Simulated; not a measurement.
# Ni2Ti2O6, PBE +U: a self-consistent calculation at fixed positions

Program: an electronic-structure code (development build), plane waves with its own PAW datasets. The cell matches entry 9007389 of the Crystallography Open Database, at 1.009 times its volume per atom.

## Input

Lengths are in Å, energies in eV and positions fractional. Keys for the starting density, mixing and convergence are left out.

```yaml
crystal:
  lattice:
    - [2.5235195, 1.45695251, 4.6111187]
    - [-2.5235195, 1.45695251, 4.6111187]
    - [0.0, -2.91390502, 4.6111187]
  atoms:
    - { symbol: Ni, position: [0.3506, 0.3506, 0.3506], spin: 2.0 }
    - { symbol: Ni, position: [0.6494, 0.6494, 0.6494], spin: 2.0 }
    - { symbol: Ti, position: [0.1445, 0.1445, 0.1445], spin: 1.0 }
    - { symbol: Ti, position: [0.8555, 0.8555, 0.8555], spin: 1.0 }
    - { symbol: O, position: [0.5606, 0.9482, 0.2277] }
    - { symbol: O, position: [0.2277, 0.5606, 0.9482] }
    - { symbol: O, position: [0.9482, 0.2277, 0.5606] }
    - { symbol: O, position: [0.4394, 0.0518, 0.7723] }
    - { symbol: O, position: [0.7723, 0.4394, 0.0518] }
    - { symbol: O, position: [0.0518, 0.7723, 0.4394] }
kpoints:
  mp_grid: { grid: [4, 4, 4], shift: [0.0, 0.0, 0.0] }
magnetization:
  spin_polarized: true
scf:
  occupations: { method: gaussian, width: 0.0246 }
hamiltonian:
  pseudopotentials: { kind: paw }
  xc: pbe
  hubbard:
    projectors: all-electron-ortho-atomic
    sites:
      - { species: Ni, l: d, u_eff: 5.14 }
      - { species: Ti, l: d, u_eff: 6.97 }
basis:
  ecutwfc: 420
```

## Result

- Free energy: -20075.7969 eV per cell, -2007.5797 eV per atom (its zero depends on the PAW datasets)
- Energy extrapolated to zero smearing: -20075.7969 eV per cell
- Valence electrons: 96
- k-points at the start of the run: 14
- Spin: collinear
- Total spin moment of the cell: about 4.0 μB

Electrons near each atom are the smooth valence density's integral over a sphere (radii in Å: Ni 1.38, Ti 1.40, O 0.95). The spheres may overlap, only waves up to 11 Å⁻¹ are summed, and the values aren't ionic charges. The spin moments are the program's own, from other spheres that don't overlap.

| Atom | Electrons | Spin moment, μB |
|---|---|---|
| Ni 1 | 17.51 | 1.69 |
| Ni 2 | 17.51 | 1.69 |
| Ti 3 | 11.95 | 0.05 |
| Ti 4 | 11.95 | 0.05 |
| O 5 | 5.80 | 0.06 |
| O 6 | 5.80 | 0.06 |
| O 7 | 5.80 | 0.06 |
| O 8 | 5.80 | 0.06 |
| O 9 | 5.80 | 0.06 |
| O 10 | 5.80 | 0.06 |

Long-wave Fourier components of the smooth valence density, as its integral over the cell times exp(-iG·r), in electrons:

| h k l | d, Å | Re | Im |
|---|---|---|---|
| 1 1 1 | 4.611 | 10.0 | 0.00 |
| 0 1 0 | 4.168 | -5.56 | 0.00 |
| 1 0 0 | 4.168 | -5.56 | 0.00 |
| 0 0 1 | 4.168 | -5.56 | 0.00 |
| 0 1 1 | 3.695 | -15.9 | 0.00 |
| 1 1 0 | 3.695 | -15.9 | 0.00 |
| 1 0 1 | 3.695 | -15.9 | 0.00 |
| 1 2 1 | 2.712 | -30.0 | 0.00 |
| 1 1 2 | 2.712 | -30.0 | 0.00 |
| 2 1 1 | 2.712 | -30.0 | 0.00 |
| 1 -1 0 | 2.523 | 25.3 | 0.00 |
| 0 1 -1 | 2.523 | 25.3 | 0.00 |
| 1 0 -1 | 2.523 | 25.3 | 0.00 |
| 1 2 2 | 2.338 | -2.33 | 0.00 |

This state isn't known to be the ground state.
